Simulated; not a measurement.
# TeAg, r2SCAN: a self-consistent calculation at fixed positions

Program: an electronic-structure code (development build), plane waves with its own PAW datasets. The cell is a known structure type with other elements put in, then strained and with its atoms displaced. It was generated, and needn't be a real material.

## Input

Lengths are in Å, energies in eV and positions fractional. Keys for the starting density, mixing and convergence are left out.

```yaml
crystal:
  lattice:
    - [-0.014803, 2.910062, 2.894123]
    - [2.924943, -0.016454, 2.895774]
    - [2.920899, 2.907668, -0.01241]
  atoms:
    - { symbol: Te, position: [0.49386, 0.503233, 0.512916] }
    - { symbol: Ag, position: [0.002384, 0.980619, 0.015101] }
kpoints:
  mp_grid: { grid: [5, 5, 5], shift: [0.5, 0.0, 0.5] }
magnetization:
  spin_polarized: false
scf:
  occupations: { method: fermi_dirac, width: 0.0148 }
  lower_state_search: "off"
hamiltonian:
  pseudopotentials: { kind: paw }
  xc: r2scan
basis:
  ecutwfc: 500
```

## Result

- Free energy: -14598.7786 eV per cell, -7299.3893 eV per atom (its zero depends on the PAW datasets)
- Energy extrapolated to zero smearing: -14598.7775 eV per cell
- Valence electrons: 35
- k-points at the start of the run: 63
- Spin: not polarised

Electrons near each atom are the smooth valence density's integral over a sphere (radii in Å: Te 1.40, Ag 1.40). The spheres may overlap, only waves up to 11 Å⁻¹ are summed, and the values aren't ionic charges.

| Atom | Electrons |
|---|---|
| Te 1 | 14.07 |
| Ag 2 | 18.01 |

Long-wave Fourier components of the smooth valence density, as the integral over the cell of the density times exp(-iG·r), in electrons:

| h k l | d, Å | Re | Im |
|---|---|---|---|
| 0 1 0 | 3.376 | 3.23 | 1.87 |
| 1 0 0 | 3.373 | 3.33 | -0.60 |
| 0 0 1 | 3.370 | 3.30 | -0.46 |
| 1 1 1 | 3.350 | 3.34 | 0.81 |
| 0 1 1 | 2.930 | 21.5 | -0.58 |
| 1 0 1 | 2.917 | 21.4 | -1.75 |
| 1 1 0 | 2.901 | 21.3 | 1.49 |
| 1 -1 0 | 2.074 | 15.0 | -0.83 |
| 1 0 -1 | 2.066 | 14.9 | 1.44 |
| 0 1 -1 | 2.062 | 14.7 | 2.26 |
| 1 1 2 | 2.061 | 14.8 | -1.61 |
| 1 2 1 | 2.058 | 14.8 | 0.65 |
| 2 1 1 | 2.052 | 14.9 | -0.18 |
| 1 -1 -1 | 1.769 | 2.01 | -0.99 |

This state isn't known to be the ground state.
